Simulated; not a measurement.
# Ba4P4Zn2, Hartree-Fock: a self-consistent calculation at fixed positions

Program: an electronic-structure code (development build), plane waves with its own PAW datasets. The cell is a known structure type with other elements put in, then strained and with its atoms displaced. It was generated, and needn't be a real material.

## Input

Lengths are in Å, energies in eV and positions fractional. Keys for the starting density, mixing and convergence are left out.

```yaml
crystal:
  lattice:
    - [-0.000161, 0.000246, 6.640536]
    - [6.742406, -3.431038, 3.319978]
    - [6.742849, 3.431592, -3.320304]
  atoms:
    - { symbol: Ba, position: [0.314175, 0.040182, 0.66269] }
    - { symbol: Ba, position: [0.744064, 0.915442, 0.346591] }
    - { symbol: Ba, position: [0.206327, 0.668212, 0.042444] }
    - { symbol: Ba, position: [0.79577, 0.339047, 0.947688] }
    - { symbol: P, position: [0.296531, 0.810394, 0.414426] }
    - { symbol: P, position: [0.689489, 0.197529, 0.623238] }
    - { symbol: P, position: [0.178609, 0.41032, 0.815311] }
    - { symbol: P, position: [0.763859, 0.601539, 0.167399] }
    - { symbol: Zn, position: [0.256256, 0.510959, 0.491083] }
    - { symbol: Zn, position: [0.784338, 0.45779, 0.495821] }
kpoints:
  mp_grid: { grid: [2, 2, 2], shift: [0, 0, 0] }
magnetization:
  spin_polarized: false
scf:
  occupations: { method: fermi_dirac }
hamiltonian:
  pseudopotentials: { kind: paw }
  xc: hf
basis:
  ecutwfc: 420
```

## Result

The hybrid ran on the mesh above. Its free energy and density were then corrected to a 4×3×3 mesh, by adding the change that a PBE run showed between the two meshes.

- Free energy: -33069.3367 eV per cell, -3306.9337 eV per atom (its zero depends on the PAW datasets)
- Valence electrons: 84
- k-points at the start of the run: 8
- Spin: not polarised

Electrons near each atom are the smooth valence density's integral over a sphere (radii in Å: Ba 1.40, P 1.39, Zn 1.40). The spheres may overlap, only waves up to 11 Å⁻¹ are summed, and the values aren't ionic charges.

| Atom | Electrons |
|---|---|
| Ba 1 | 7.30 |
| Ba 2 | 7.30 |
| Ba 3 | 7.30 |
| Ba 4 | 7.31 |
| P 5 | 4.51 |
| P 6 | 4.57 |
| P 7 | 4.45 |
| P 8 | 4.52 |
| Zn 9 | 11.15 |
| Zn 10 | 11.12 |

Long-wave Fourier components of the smooth valence density, as its integral over the cell times exp(-iG·r), in electrons:

| h k l | d, Å | Re | Im |
|---|---|---|---|
| 0 1 1 | 6.743 | 18.9 | 2.14 |
| 0 0 1 | 6.117 | -18.4 | 0.76 |
| 0 1 0 | 6.116 | -19.3 | 0.14 |
| 1 0 -1 | 5.957 | -2.84 | 1.87 |
| 1 1 0 | 5.957 | 3.38 | -0.78 |
| 1 0 0 | 4.772 | 2.05 | 0.47 |
| 1 1 -1 | 4.772 | -0.95 | -0.21 |
| 1 1 1 | 3.895 | 5.98 | -1.31 |
| 1 0 -2 | 3.895 | 7.12 | -4.03 |
| 1 -1 -1 | 3.895 | -3.77 | 3.47 |
| 1 2 0 | 3.895 | -11.6 | 0.03 |
| 0 1 2 | 3.760 | -23.4 | -2.30 |
| 0 2 1 | 3.760 | -20.1 | -4.51 |
| 1 -1 -2 | 3.723 | -3.73 | -0.53 |

This state isn't known to be the ground state.
